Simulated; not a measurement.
# BaP2C8Zr, PBE: a self-consistent calculation at fixed positions

Program: an electronic-structure code (development build), plane waves with its own PAW datasets. The cell is a known structure type with other elements put in, at an estimated volume. It was generated, and needn't be a real material.

## Input

Lengths are in Å, energies in eV and positions fractional. Keys for the starting density, mixing and convergence are left out.

```yaml
crystal:
  lattice:
    - [5.157154, 0.0, 0.0]
    - [-2.578577, 4.466227, 0.0]
    - [0.0, 0.0, 7.730538]
  atoms:
    - { symbol: Ba, position: [0.0, 0.0, 0.0] }
    - { symbol: P, position: [0.3333, 0.6667, 0.732] }
    - { symbol: P, position: [0.6667, 0.3333, 0.268] }
    - { symbol: C, position: [0.3333, 0.6667, 0.9298] }
    - { symbol: C, position: [0.6667, 0.3333, 0.0702] }
    - { symbol: Zr, position: [0.0, 0.0, 0.5] }
    - { symbol: C, position: [0.1745, 0.349, 0.6655] }
    - { symbol: C, position: [0.651, 0.8255, 0.6655] }
    - { symbol: C, position: [0.1745, 0.8255, 0.6655] }
    - { symbol: C, position: [0.349, 0.1745, 0.3345] }
    - { symbol: C, position: [0.8255, 0.651, 0.3345] }
    - { symbol: C, position: [0.8255, 0.1745, 0.3345] }
kpoints:
  mp_grid: { grid: [4, 4, 3], shift: [0.0, 0.0, 0.0] }
magnetization:
  spin_polarized: false
scf:
  occupations: { method: fermi_dirac }
  lower_state_search: "off"
hamiltonian:
  pseudopotentials: { kind: paw }
  xc: pbe
basis:
  ecutwfc: 420
```

## Result

- Free energy: -13619.1150 eV per cell, -1134.9263 eV per atom (its zero depends on the PAW datasets)
- Energy extrapolated to zero smearing: -13618.9854 eV per cell
- Valence electrons: 64
- k-points at the start of the run: 17
- Spin: not polarised

Electrons near each atom are the smooth valence density's integral over a sphere (radii in Å: Ba 1.40, P 1.39, C 1.06, Zr 1.40). The spheres may overlap, only waves up to 11 Å⁻¹ are summed, and the values aren't ionic charges.

| Atom | Electrons |
|---|---|
| Ba 1 | 7.39 |
| P 2 | 8.59 |
| P 3 | 8.59 |
| C 4 | 3.80 |
| C 5 | 3.80 |
| Zr 6 | 11.38 |
| C 7 | 4.06 |
| C 8 | 4.06 |
| C 9 | 4.06 |
| C 10 | 4.06 |
| C 11 | 4.06 |
| C 12 | 4.06 |

Long-wave Fourier components of the smooth valence density, as its integral over the cell times exp(-iG·r), in electrons:

| h k l | d, Å | Re | Im |
|---|---|---|---|
| 0 0 1 | 7.731 | -7.85 | 0.00 |
| 0 1 0 | 4.466 | 10.1 | 0.00 |
| 1 0 0 | 4.466 | 10.1 | 0.00 |
| 1 -1 0 | 4.466 | 10.1 | 0.00 |
| 0 1 1 | 3.867 | -17.5 | 0.00 |
| 0 1 -1 | 3.867 | 5.55 | 0.00 |
| 1 0 1 | 3.867 | 5.55 | 0.00 |
| 1 0 -1 | 3.867 | -17.5 | 0.00 |
| 1 -1 1 | 3.867 | -17.5 | 0.00 |
| 1 -1 -1 | 3.867 | 5.55 | 0.00 |
| 0 0 2 | 3.865 | 2.64 | 0.00 |
| 0 1 2 | 2.923 | 10.0 | 0.00 |
| 0 1 -2 | 2.923 | 6.96 | 0.00 |
| 1 0 2 | 2.923 | 6.96 | 0.00 |

This state isn't known to be the ground state.
